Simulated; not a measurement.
# K2, a composed functional: a self-consistent calculation at fixed positions

Program: an electronic-structure code (development build), plane waves with its own PAW datasets. The system is an isolated atom, molecule or cluster in a periodic box.

## Input

Lengths are in Å, energies in eV and positions fractional. Keys for the starting density, mixing and convergence are left out.

```yaml
crystal:
  lattice:
    - [14.347885, 0.0, 0.0]
    - [0.0, 13.448193, 0.0]
    - [0.0, 0.0, 9.567482]
  atoms:
    - { symbol: K, position: [0.613123, 0.080226, 0.687727] }
    - { symbol: K, position: [0.858677, 0.295836, 0.733769] }
kpoints:
  mp_grid: { grid: [1, 1, 1], shift: [0.0, 0.0, 0.0] }
magnetization:
  spin_polarized: false
scf:
  occupations: { method: fermi_dirac }
  lower_state_search: "off"
hamiltonian:
  pseudopotentials: { kind: paw }
  xc: { exchange: { pbe: 0.58, rpw86: 0.42 }, correlation: vwn5 }
basis:
  ecutwfc: 420
```

## Result

- Free energy: -3131.2750 eV per cell, -1565.6375 eV per atom (its zero depends on the PAW datasets)
- Energy extrapolated to zero smearing: -3131.2496 eV per cell
- Valence electrons: 18
- k-points at the start of the run: 1
- Spin: not polarised

Electrons near each atom are the smooth valence density's integral over a sphere (radii in Å: K 1.40). The spheres may overlap, only waves up to 11 Å⁻¹ are summed, and the values aren't ionic charges.

| Atom | Electrons |
|---|---|
| K 1 | 7.79 |
| K 2 | 7.79 |

Long-wave Fourier components of the smooth valence density, as its integral over the cell times exp(-iG·r), in electrons:

| h k l | d, Å | Re | Im |
|---|---|---|---|
| 1 0 0 | 14.348 | -1.10 | 12.4 |
| 0 1 0 | 13.448 | 5.11 | -12.4 |
| 1 1 0 | 9.812 | 2.03 | 1.05 |
| 1 -1 0 | 9.812 | -15.7 | 4.88 |
| 0 0 1 | 9.568 | -3.97 | 15.8 |
| 1 0 1 | 7.960 | -9.22 | -3.21 |
| 1 0 -1 | 7.960 | 12.7 | -2.03 |
| 0 1 1 | 7.796 | 8.72 | 6.44 |
| 0 1 -1 | 7.796 | -13.5 | -1.94 |
| 2 0 0 | 7.174 | -0.63 | -0.11 |
| 1 1 1 | 6.850 | 0.10 | -0.11 |
| 1 1 -1 | 6.850 | 0.96 | -4.06 |
| 1 -1 1 | 6.850 | -0.81 | -14.9 |
| 1 -1 -1 | 6.850 | 7.97 | 13.1 |

This state isn't known to be the ground state.
